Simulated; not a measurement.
# Ba2Pt2O6, r2SCAN: a self-consistent calculation at fixed positions

Program: an electronic-structure code (development build), plane waves with its own PAW datasets. The cell is a known structure type with other elements put in, at an estimated volume. It was generated, and needn't be a real material.

## Input

Lengths are in Å, energies in eV and positions fractional. Keys for the starting density, mixing and convergence are left out.

```yaml
crystal:
  lattice:
    - [3.333709, 0.0, 0.0]
    - [1.666855, -5.289339, 0.0]
    - [0.0, 0.0, -7.838805]
  atoms:
    - { symbol: Ba, position: [0.25, 0.5, 0.75] }
    - { symbol: Ba, position: [0.75, 0.5, 0.25] }
    - { symbol: Pt, position: [0.0, 0.0, 0.0] }
    - { symbol: Pt, position: [0.0, 0.0, 0.5] }
    - { symbol: O, position: [0.9253, 0.1494, 0.75] }
    - { symbol: O, position: [0.0747, 0.8506, 0.25] }
    - { symbol: O, position: [0.623, 0.754, 0.9549] }
    - { symbol: O, position: [0.377, 0.246, 0.4549] }
    - { symbol: O, position: [0.377, 0.246, 0.0451] }
    - { symbol: O, position: [0.623, 0.754, 0.5451] }
kpoints:
  mp_grid: { grid: [6, 4, 3], shift: [0.0, 0.0, 0.0] }
magnetization:
  spin_polarized: false
scf:
  occupations: { method: fermi_dirac }
  lower_state_search: "off"
hamiltonian:
  pseudopotentials: { kind: paw }
  xc: r2scan
basis:
  ecutwfc: 500
```

## Result

- Free energy: -40413.7775 eV per cell, -4041.3778 eV per atom (its zero depends on the PAW datasets)
- Energy extrapolated to zero smearing: -40413.7756 eV per cell
- Valence electrons: 92
- k-points at the start of the run: 28
- Spin: not polarised

Electrons near each atom are the smooth valence density's integral over a sphere (radii in Å: Ba 1.40, Pt 1.40, O 0.95). The spheres may overlap, only waves up to 11 Å⁻¹ are summed, and the values aren't ionic charges.

| Atom | Electrons |
|---|---|
| Ba 1 | 7.51 |
| Ba 2 | 7.51 |
| Pt 3 | 16.92 |
| Pt 4 | 16.92 |
| O 5 | 5.66 |
| O 6 | 5.66 |
| O 7 | 5.62 |
| O 8 | 5.62 |
| O 9 | 5.62 |
| O 10 | 5.62 |

Long-wave Fourier components of the smooth valence density, as the integral over the cell of the density times exp(-iG·r), in electrons:

| h k l | d, Å | Re | Im |
|---|---|---|---|
| 0 1 0 | 5.289 | 23.3 | 0.00 |
| 0 1 1 | 4.385 | 2.62 | 0.00 |
| 0 1 -1 | 4.385 | -2.62 | 0.00 |
| 0 0 2 | 3.919 | 22.4 | 0.00 |
| 1 0 0 | 3.180 | 17.3 | 0.00 |
| 1 1 0 | 3.180 | 17.3 | 0.00 |
| 0 1 2 | 3.149 | 24.6 | 0.00 |
| 0 1 -2 | 3.149 | 24.6 | 0.00 |
| 1 0 1 | 2.946 | -0.77 | 0.00 |
| 1 0 -1 | 2.946 | 0.77 | 0.00 |
| 1 1 1 | 2.946 | 0.77 | 0.00 |
| 1 1 -1 | 2.946 | -0.77 | 0.00 |
| 0 2 0 | 2.645 | 5.16 | 0.00 |
| 0 2 1 | 2.506 | 7.20 | 0.00 |

This state isn't known to be the ground state.
